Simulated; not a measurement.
# CuO2Ca2Cl2, r2SCAN: a self-consistent calculation at fixed positions

Program: an electronic-structure code (development build), plane waves with its own PAW datasets. The cell matches entry 2002174 of the Crystallography Open Database, at 0.995 times its volume per atom.

## Input

Lengths are in Å, energies in eV and positions fractional. Keys for the starting density, mixing and convergence are left out.

```yaml
crystal:
  lattice:
    - [-1.92960887, 1.92960887, 7.47436443]
    - [1.92960887, -1.92960887, 7.47436443]
    - [1.92960887, 1.92960887, -7.47436443]
  atoms:
    - { symbol: Cu, position: [0.0, 0.0, 0.0] }
    - { symbol: O, position: [0.5, 0.0, 0.5] }
    - { symbol: O, position: [0.0, 0.5, 0.5] }
    - { symbol: Ca, position: [0.3957, 0.3957, 0.0] }
    - { symbol: Ca, position: [0.6043, 0.6043, 0.0] }
    - { symbol: Cl, position: [0.1826, 0.1826, 0.0] }
    - { symbol: Cl, position: [0.8174, 0.8174, 0.0] }
kpoints:
  mp_grid: { grid: [5, 5, 7], shift: [0.0, 0.0, 0.0] }
magnetization:
  spin_polarized: true
scf:
  occupations: { method: gaussian, width: 0.0299 }
hamiltonian:
  pseudopotentials: { kind: paw }
  xc: r2scan
basis:
  ecutwfc: 500
```

## Result

- Free energy: -13589.8647 eV per cell, -1941.4092 eV per atom (its zero depends on the PAW datasets)
- Energy extrapolated to zero smearing: -13589.8645 eV per cell
- Valence electrons: 65
- k-points at the start of the run: 54
- Spin: collinear, with every site's spin moment under 0.01 μB

Electrons near each atom are the smooth valence density's integral over a sphere (radii in Å: Cu 1.40, O 0.95, Ca 1.40, Cl 1.28). The spheres may overlap, only waves up to 11 Å⁻¹ are summed, and the values aren't ionic charges.

| Atom | Electrons |
|---|---|
| Cu 1 | 19.30 |
| O 2 | 5.73 |
| O 3 | 5.73 |
| Ca 4 | 8.44 |
| Ca 5 | 8.44 |
| Cl 6 | 6.28 |
| Cl 7 | 6.28 |

Long-wave Fourier components of the smooth valence density, as its integral over the cell times exp(-iG·r), in electrons:

| h k l | d, Å | Re | Im |
|---|---|---|---|
| 1 1 -1 | 7.474 | 25.8 | 0.00 |
| 2 2 -2 | 3.737 | 13.5 | 0.00 |
| 0 1 0 | 3.737 | 9.06 | 0.00 |
| 0 1 -1 | 3.737 | 9.06 | 0.00 |
| 1 0 0 | 3.737 | 9.06 | 0.00 |
| 1 0 -1 | 3.737 | 9.06 | 0.00 |
| 1 2 -1 | 3.051 | 11.9 | 0.00 |
| 1 2 -2 | 3.051 | 11.9 | 0.00 |
| 2 1 -1 | 3.051 | 11.9 | 0.00 |
| 2 1 -2 | 3.051 | 11.9 | 0.00 |
| 1 -1 0 | 2.729 | 21.8 | 0.00 |
| 0 0 1 | 2.729 | 21.8 | 0.00 |
| 0 2 -1 | 2.563 | 4.29 | 0.00 |
| 1 1 0 | 2.563 | 4.29 | 0.00 |

This state isn't known to be the ground state.
